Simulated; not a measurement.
# AlC2H5, a composed functional: a self-consistent calculation at fixed positions

Program: an electronic-structure code (development build), plane waves with its own PAW datasets. The system is an isolated atom, molecule or cluster in a periodic box.

## Input

Lengths are in Å, energies in eV and positions fractional. Keys for the starting density, mixing and convergence are left out.

```yaml
crystal:
  lattice:
    - [11.504311, 0.0, 0.0]
    - [0.0, 10.461148, 0.0]
    - [0.0, 0.0, 11.769996]
  atoms:
    - { symbol: Al, position: [0.40194384, 0.47923457, 0.436206946] }
    - { symbol: C, position: [0.503913216, 0.43551869, 0.575264043] }
    - { symbol: C, position: [0.603080811, 0.40550246, 0.574187629] }
    - { symbol: H, position: [0.392851831, 0.384177395, 0.340080053] }
    - { symbol: H, position: [0.347934, 0.617370766, 0.424806565] }
    - { symbol: H, position: [0.456548405, 0.427446391, 0.659919947] }
    - { symbol: H, position: [0.646391161, 0.382629234, 0.646780714] }
    - { symbol: H, position: [0.652066, 0.397419499, 0.488175505] }
kpoints:
  mp_grid: { grid: [1, 1, 1], shift: [0, 0, 0] }
magnetization:
  spin_polarized: false
scf:
  occupations: { method: gaussian, width: 0.0219 }
hamiltonian:
  pseudopotentials: { kind: paw }
  xc:
    exchange: pbe
    correlation: pbe
    exx: { coeff: 0.35, omega: 0.327 }
basis:
  ecutwfc: 420
```

## Result

- Free energy: -1116.5221 eV per cell, -139.5653 eV per atom (its zero depends on the PAW datasets)
- Valence electrons: 16
- k-points at the start of the run: 1
- Spin: not polarised

Electrons near each atom are the smooth valence density's integral over a sphere (radii in Å: Al 1.40, C 1.06, H 0.66). The spheres may overlap, only waves up to 11 Å⁻¹ are summed, and the values aren't ionic charges.

| Atom | Electrons |
|---|---|
| Al 1 | 2.36 |
| C 2 | 4.72 |
| C 3 | 4.94 |
| H 4 | 0.72 |
| H 5 | 0.69 |
| H 6 | 0.82 |
| H 7 | 0.97 |
| H 8 | 0.80 |

Long-wave Fourier components of the smooth valence density, as its integral over the cell times exp(-iG·r), in electrons:

| h k l | d, Å | Re | Im |
|---|---|---|---|
| 0 0 1 | 11.770 | -12.8 | 2.70 |
| 1 0 0 | 11.504 | -12.6 | 0.78 |
| 0 1 0 | 10.461 | -13.0 | -5.58 |
| 1 0 1 | 8.227 | 7.21 | -3.55 |
| 1 0 -1 | 8.227 | 13.0 | 1.66 |
| 0 1 1 | 7.819 | 12.4 | 1.95 |
| 0 1 -1 | 7.819 | 8.47 | 6.64 |
| 1 1 0 | 7.740 | 12.5 | 4.06 |
| 1 -1 0 | 7.740 | 8.17 | -5.18 |
| 1 1 1 | 6.467 | -9.68 | 0.36 |
| 1 1 -1 | 6.467 | -10.9 | -6.12 |
| 1 -1 1 | 6.467 | -2.57 | 5.59 |
| 1 -1 -1 | 6.467 | -10.1 | 2.99 |
| 0 0 2 | 5.885 | 5.85 | -4.31 |

This state isn't known to be the ground state.
